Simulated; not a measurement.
# Mn2Sn2Sr2, PBE: a self-consistent calculation at fixed positions

Program: an electronic-structure code (development build), plane waves with its own PAW datasets. The cell is disordered. It was generated, and needn't be a real material.

## Input

Lengths are in Å, energies in eV and positions fractional. Keys for the starting density, mixing and convergence are left out.

```yaml
crystal:
  lattice:
    - [5.823576, 0.476306, -0.083971]
    - [0.253154, 6.034444, 0.139005]
    - [1.268977, 0.918147, 5.019974]
  atoms:
    - { symbol: Mn, position: [0.326526, 0.229115, 0.424416] }
    - { symbol: Mn, position: [0.046546, 0.111815, 0.94948] }
    - { symbol: Sn, position: [0.704131, 0.29912, 0.648807] }
    - { symbol: Sn, position: [0.498641, 0.940487, 0.044533] }
    - { symbol: Sr, position: [0.794039, 0.815011, 0.490914] }
    - { symbol: Sr, position: [0.234672, 0.602547, 0.848422] }
kpoints:
  mp_grid: { grid: [3, 3, 4], shift: [0.0, 0.0, 0.0] }
magnetization:
  spin_polarized: false
scf:
  occupations: { method: fermi_dirac }
  lower_state_search: "off"
hamiltonian:
  pseudopotentials: { kind: paw }
  xc: pbe
basis:
  ecutwfc: 420
```

## Result

- Free energy: -26929.4965 eV per cell, -4488.2494 eV per atom (its zero depends on the PAW datasets)
- Energy extrapolated to zero smearing: -26929.2813 eV per cell
- Valence electrons: 78
- k-points at the start of the run: 19
- Spin: not polarised

Electrons near each atom are the smooth valence density's integral over a sphere (radii in Å: Mn 1.40, Sn 1.40, Sr 1.40). The spheres may overlap, only waves up to 11 Å⁻¹ are summed, and the values aren't ionic charges.

| Atom | Electrons |
|---|---|
| Mn 1 | 13.97 |
| Mn 2 | 14.06 |
| Sn 3 | 12.30 |
| Sn 4 | 12.31 |
| Sr 5 | 8.13 |
| Sr 6 | 8.08 |

Long-wave Fourier components of the smooth valence density, as its integral over the cell times exp(-iG·r), in electrons:

| h k l | d, Å | Re | Im |
|---|---|---|---|
| 0 1 0 | 5.894 | 16.5 | -17.3 |
| 1 0 0 | 5.655 | -5.72 | -4.79 |
| 0 0 1 | 5.017 | 1.95 | 9.49 |
| 1 0 1 | 4.250 | 0.30 | -2.35 |
| 1 1 0 | 4.247 | -5.71 | -0.86 |
| 0 1 1 | 4.222 | 16.2 | 1.97 |
| 1 -1 0 | 3.932 | 5.19 | 1.11 |
| 1 1 1 | 3.860 | 8.05 | 3.00 |
| 0 1 -1 | 3.515 | 9.30 | 14.8 |
| 1 0 -1 | 3.397 | 12.3 | -14.1 |
| 1 -1 1 | 3.144 | -11.0 | 9.44 |
| 1 -1 -1 | 3.048 | -5.97 | 23.3 |
| 0 2 0 | 2.947 | -10.5 | -3.55 |
| 1 1 -1 | 2.848 | 5.97 | -30.7 |

This state isn't known to be the ground state.
